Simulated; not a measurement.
# Cu2Sc2O4, PBEsol: a self-consistent calculation at fixed positions

Program: an electronic-structure code (development build), plane waves with its own PAW datasets. The cell matches entry 4000159 of the Crystallography Open Database, at 0.971 times its volume per atom.

## Input

Lengths are in Å, energies in eV and positions fractional. Keys for the starting density, mixing and convergence are left out.

```yaml
crystal:
  lattice:
    - [3.18459985, 0.0, 0.0]
    - [-1.59229993, 2.7579403, 0.0]
    - [0.0, 0.0, 11.29422041]
  atoms:
    - { symbol: Cu, position: [0.3333, 0.6667, 0.25], spin: 1, spin_axis: [-0.67885, 0.1801, -0.71185] }
    - { symbol: Cu, position: [0.6666, 0.3333, 0.75], spin: 1, spin_axis: [-0.57569, -0.69817, -0.4256] }
    - { symbol: Sc, position: [0.0, 0.0, 0.0] }
    - { symbol: Sc, position: [0.0, 0.0, 0.5] }
    - { symbol: O, position: [0.3333, 0.6667, 0.08945] }
    - { symbol: O, position: [0.6666, 0.3333, 0.58945] }
    - { symbol: O, position: [0.3333, 0.6667, 0.41055] }
    - { symbol: O, position: [0.6667, 0.3334, 0.91055] }
kpoints:
  mp_grid: { grid: [6, 6, 2], shift: [0.0, 0.0, 0.5] }
magnetization:
  noncollinear: true
  spin_orbit: false
scf:
  occupations: { method: fermi_dirac }
hamiltonian:
  pseudopotentials: { kind: paw }
  xc: pbesol
basis:
  ecutwfc: 420
```

## Result

- Free energy: -19652.7271 eV per cell, -2456.5909 eV per atom (its zero depends on the PAW datasets)
- Energy extrapolated to zero smearing: -19652.7271 eV per cell
- Valence electrons: 84
- k-points at the start of the run: 36
- Spin: spinor wavefunctions, with every site's spin moment under 0.01 μB

Electrons near each atom are the smooth valence density's integral over a sphere (radii in Å: Cu 1.40, Sc 1.40, O 0.95). The spheres may overlap, only waves up to 11 Å⁻¹ are summed, and the values aren't ionic charges.

| Atom | Electrons |
|---|---|
| Cu 1 | 19.12 |
| Cu 2 | 19.12 |
| Sc 3 | 10.11 |
| Sc 4 | 10.11 |
| O 5 | 5.78 |
| O 6 | 5.78 |
| O 7 | 5.78 |
| O 8 | 5.78 |

Long-wave Fourier components of the smooth valence density, as its integral over the cell times exp(-iG·r), in electrons:

| h k l | d, Å | Re | Im |
|---|---|---|---|
| 0 0 2 | 5.647 | -7.12 | 0.00 |
| 0 0 4 | 2.824 | 29.6 | 0.00 |
| 1 -1 0 | 2.758 | -10.8 | -0.01 |
| 1 0 0 | 2.758 | -10.7 | -0.01 |
| 0 1 0 | 2.758 | -10.7 | 0.00 |
| 1 -1 1 | 2.679 | 31.4 | 0.01 |
| 1 -1 -1 | 2.679 | -31.4 | -0.01 |
| 1 0 1 | 2.679 | -31.4 | -0.01 |
| 1 0 -1 | 2.679 | 31.4 | 0.01 |
| 0 1 1 | 2.679 | 31.4 | 0.00 |
| 0 1 -1 | 2.679 | -31.4 | 0.00 |
| 1 -1 2 | 2.478 | 20.4 | 0.00 |
| 1 -1 -2 | 2.478 | 20.4 | 0.00 |
| 1 0 2 | 2.478 | 20.4 | 0.01 |

This state isn't known to be the ground state.
